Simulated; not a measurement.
# Ti4Pd6, a composed functional: a self-consistent calculation at fixed positions

Program: an electronic-structure code (development build), plane waves with its own PAW datasets. The cell matches entry 1522188 of the Crystallography Open Database, at 1.047 times its volume per atom.

## Input

Lengths are in Å, energies in eV and positions fractional. Keys for the starting density, mixing and convergence are left out.

```yaml
crystal:
  lattice:
    - [0.0, 4.711462, 0.0]
    - [7.27535, -2.355731, 0.0]
    - [0.0, 0.0, -4.681]
  atoms:
    - { symbol: Ti, position: [0.3, 0.2, 0.75] }
    - { symbol: Ti, position: [0.7, 0.8, 0.25] }
    - { symbol: Ti, position: [0.9, 0.2, 0.25] }
    - { symbol: Ti, position: [0.1, 0.8, 0.75] }
    - { symbol: Pd, position: [0.72, 0.0, 0.75] }
    - { symbol: Pd, position: [0.28, 0.0, 0.25] }
    - { symbol: Pd, position: [0.92, 0.4, 0.75] }
    - { symbol: Pd, position: [0.08, 0.6, 0.25] }
    - { symbol: Pd, position: [0.48, 0.4, 0.25] }
    - { symbol: Pd, position: [0.52, 0.6, 0.75] }
kpoints:
  mp_grid: { grid: [4, 3, 4], shift: [0.5, 0.5, 0.5] }
magnetization:
  spin_polarized: false
scf:
  occupations: { method: fermi_dirac }
  lower_state_search: "off"
hamiltonian:
  pseudopotentials: { kind: paw }
  xc: { exchange: { b88: 0.25, pbe: 0.75 }, correlation: pbesol }
basis:
  ecutwfc: 420
```

## Result

- Free energy: -51940.2438 eV per cell, -5194.0244 eV per atom (its zero depends on the PAW datasets)
- Energy extrapolated to zero smearing: -51940.0409 eV per cell
- Valence electrons: 156
- k-points at the start of the run: 12
- Spin: not polarised

Electrons near each atom are the smooth valence density's integral over a sphere (radii in Å: Ti 1.40, Pd 1.40). The spheres may overlap, only waves up to 11 Å⁻¹ are summed, and the values aren't ionic charges.

| Atom | Electrons |
|---|---|
| Ti 1 | 10.85 |
| Ti 2 | 10.85 |
| Ti 3 | 10.85 |
| Ti 4 | 10.85 |
| Pd 5 | 17.43 |
| Pd 6 | 17.43 |
| Pd 7 | 17.37 |
| Pd 8 | 17.37 |
| Pd 9 | 17.37 |
| Pd 10 | 17.37 |

Long-wave Fourier components of the smooth valence density, as its integral over the cell times exp(-iG·r), in electrons:

| h k l | d, Å | Re | Im |
|---|---|---|---|
| 0 1 0 | 7.275 | -7.18 | 0.00 |
| 1 0 0 | 4.482 | 0.45 | 0.00 |
| 1 -1 0 | 4.482 | 0.45 | 0.00 |
| 0 2 0 | 3.638 | 16.0 | 0.00 |
| 1 1 0 | 3.380 | -0.06 | 0.00 |
| 1 -2 0 | 3.380 | -0.07 | 0.00 |
| 1 0 1 | 3.237 | -15.6 | 0.00 |
| 1 0 -1 | 3.237 | 15.6 | 0.00 |
| 1 -1 1 | 3.237 | -15.6 | 0.00 |
| 1 -1 -1 | 3.237 | 15.6 | 0.00 |
| 1 1 1 | 2.740 | 5.28 | 0.00 |
| 1 1 -1 | 2.740 | -5.28 | 0.00 |
| 1 -2 1 | 2.740 | 5.28 | 0.00 |
| 1 -2 -1 | 2.740 | -5.28 | 0.00 |

This state isn't known to be the ground state.
